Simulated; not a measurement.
# PrSr3B, a composed functional: a self-consistent calculation at fixed positions

Program: an electronic-structure code (development build), plane waves with its own PAW datasets. The cell is a known structure type with other elements put in, then strained and with its atoms displaced. It was generated, and needn't be a real material.

## Input

Lengths are in Å, energies in eV and positions fractional. Keys for the starting density, mixing and convergence are left out.

```yaml
crystal:
  lattice:
    - [4.98688, 0.005364, -0.026781]
    - [0.005364, 5.014579, 0.053093]
    - [-0.026781, 0.053093, 5.014869]
  atoms:
    - { symbol: Pr, position: [0.002977, 0.993985, 0.999665] }
    - { symbol: Sr, position: [0.006644, 0.5002, 0.494969] }
    - { symbol: Sr, position: [0.492653, 0.004019, 0.478723] }
    - { symbol: Sr, position: [0.507675, 0.471687, 0.004804] }
    - { symbol: B, position: [0.49928, 0.497733, 0.510227] }
kpoints:
  mp_grid: { grid: [4, 4, 4], shift: [0.0, 0.5, 0.5] }
magnetization:
  spin_polarized: false
scf:
  occupations: { method: fermi_dirac, width: 0.0125 }
  lower_state_search: "off"
hamiltonian:
  pseudopotentials: { kind: paw }
  xc: { exchange: { b88: 0.5, rpw86: 0.5 }, correlation: pbe }
basis:
  ecutwfc: 420
```

## Result

- Free energy: -17836.5015 eV per cell, -3567.3003 eV per atom (its zero depends on the PAW datasets)
- Energy extrapolated to zero smearing: -17836.4978 eV per cell
- Valence electrons: 46
- k-points at the start of the run: 32
- Spin: not polarised

Electrons near each atom are the smooth valence density's integral over a sphere (radii in Å: Pr 1.40, Sr 1.40, B 1.15). The spheres may overlap, only waves up to 11 Å⁻¹ are summed, and the values aren't ionic charges.

| Atom | Electrons |
|---|---|
| Pr 1 | 10.53 |
| Sr 2 | 8.34 |
| Sr 3 | 8.34 |
| Sr 4 | 8.34 |
| B 5 | 2.73 |

Long-wave Fourier components of the smooth valence density, as its integral over the cell times exp(-iG·r), in electrons:

| h k l | d, Å | Re | Im |
|---|---|---|---|
| 0 0 1 | 5.014 | -0.38 | -1.22 |
| 0 1 0 | 5.014 | -0.34 | -1.14 |
| 1 0 0 | 4.987 | -0.45 | -0.48 |
| 0 1 1 | 3.583 | 3.29 | -1.07 |
| 1 0 -1 | 3.555 | 3.16 | 0.02 |
| 1 1 0 | 3.540 | 3.11 | 0.99 |
| 1 -1 0 | 3.531 | 3.01 | -1.78 |
| 1 0 1 | 3.517 | 3.04 | 1.22 |
| 0 1 -1 | 3.508 | 3.28 | -0.05 |
| 1 -1 -1 | 2.918 | 17.2 | -1.84 |
| 1 1 1 | 2.902 | 17.1 | 1.22 |
| 1 1 -1 | 2.882 | 16.9 | -0.15 |
| 1 -1 1 | 2.857 | 16.6 | -0.44 |
| 0 0 2 | 2.507 | 16.1 | 0.84 |

This state isn't known to be the ground state.
